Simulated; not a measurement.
# Cu3P2O8, PBE: a self-consistent calculation at fixed positions

Program: an electronic-structure code (development build), plane waves with its own PAW datasets. The cell is a slab in vacuum. It was generated, and needn't be a real material.

## Input

Lengths are in Å, energies in eV and positions fractional. Keys for the starting density, mixing and convergence are left out.

```yaml
crystal:
  lattice:
    - [5.30527, 0.0, 0.0]
    - [1.789317, -4.536951, 0.0]
    - [0.0, 0.0, 17.845613]
  atoms:
    - { symbol: Cu, position: [0.19456, 0.960829, 0.164816] }
    - { symbol: Cu, position: [0.563964, 0.215898, 0.262306] }
    - { symbol: Cu, position: [0.837619, 0.690041, 0.058811] }
    - { symbol: P, position: [0.451535, 0.311202, 0.076488] }
    - { symbol: P, position: [0.92114, 0.592248, 0.246481] }
    - { symbol: O, position: [0.652103, 0.781985, 0.282803] }
    - { symbol: O, position: [0.720992, 0.161373, 0.05237] }
    - { symbol: O, position: [0.904197, 0.27433, 0.224088] }
    - { symbol: O, position: [0.482409, 0.635952, 0.110402] }
    - { symbol: O, position: [0.420606, 0.180479, 0.168994] }
    - { symbol: O, position: [0.976274, 0.722605, 0.168911] }
    - { symbol: O, position: [0.215763, 0.359217, 0.038284] }
    - { symbol: O, position: [0.179137, 0.542553, 0.286013] }
kpoints:
  mp_grid: { grid: [4, 4, 1], shift: [0.5, 0.0, 0.0] }
magnetization:
  spin_polarized: false
scf:
  occupations: { method: fermi_dirac }
  lower_state_search: "off"
hamiltonian:
  pseudopotentials: { kind: paw }
  xc: pbe
basis:
  ecutwfc: 420
```

## Result

- Free energy: -25921.3066 eV per cell, -1993.9467 eV per atom (its zero depends on the PAW datasets)
- Energy extrapolated to zero smearing: -25921.1717 eV per cell
- Valence electrons: 115
- k-points at the start of the run: 8
- Spin: not polarised

Electrons near each atom are the smooth valence density's integral over a sphere (radii in Å: Cu 1.40, P 1.39, O 0.95). The spheres may overlap, only waves up to 11 Å⁻¹ are summed, and the values aren't ionic charges.

| Atom | Electrons |
|---|---|
| Cu 1 | 18.90 |
| Cu 2 | 18.65 |
| Cu 3 | 18.19 |
| P 4 | 9.64 |
| P 5 | 9.41 |
| O 6 | 5.83 |
| O 7 | 5.97 |
| O 8 | 5.78 |
| O 9 | 5.66 |
| O 10 | 5.73 |
| O 11 | 5.84 |
| O 12 | 6.05 |
| O 13 | 5.89 |

Long-wave Fourier components of the smooth valence density, as its integral over the cell times exp(-iG·r), in electrons:

| h k l | d, Å | Re | Im |
|---|---|---|---|
| 0 0 1 | 17.846 | 50.2 | -83.8 |
| 0 0 2 | 8.923 | -26.5 | -48.1 |
| 0 0 3 | 5.949 | -7.88 | 1.80 |
| 1 0 0 | 4.935 | -2.07 | 5.83 |
| 1 0 1 | 4.757 | 7.21 | 8.60 |
| 1 0 -1 | 4.757 | 6.71 | -1.96 |
| 0 1 0 | 4.537 | 2.33 | -0.61 |
| 0 0 4 | 4.461 | 15.9 | -16.8 |
| 0 1 1 | 4.397 | -5.34 | 1.50 |
| 0 1 -1 | 4.397 | 4.21 | 14.3 |
| 1 0 2 | 4.319 | 4.80 | -0.35 |
| 1 0 -2 | 4.319 | 15.7 | 15.2 |
| 1 1 0 | 4.193 | -12.6 | 16.9 |
| 1 1 1 | 4.082 | 1.95 | 5.46 |

This state isn't known to be the ground state.
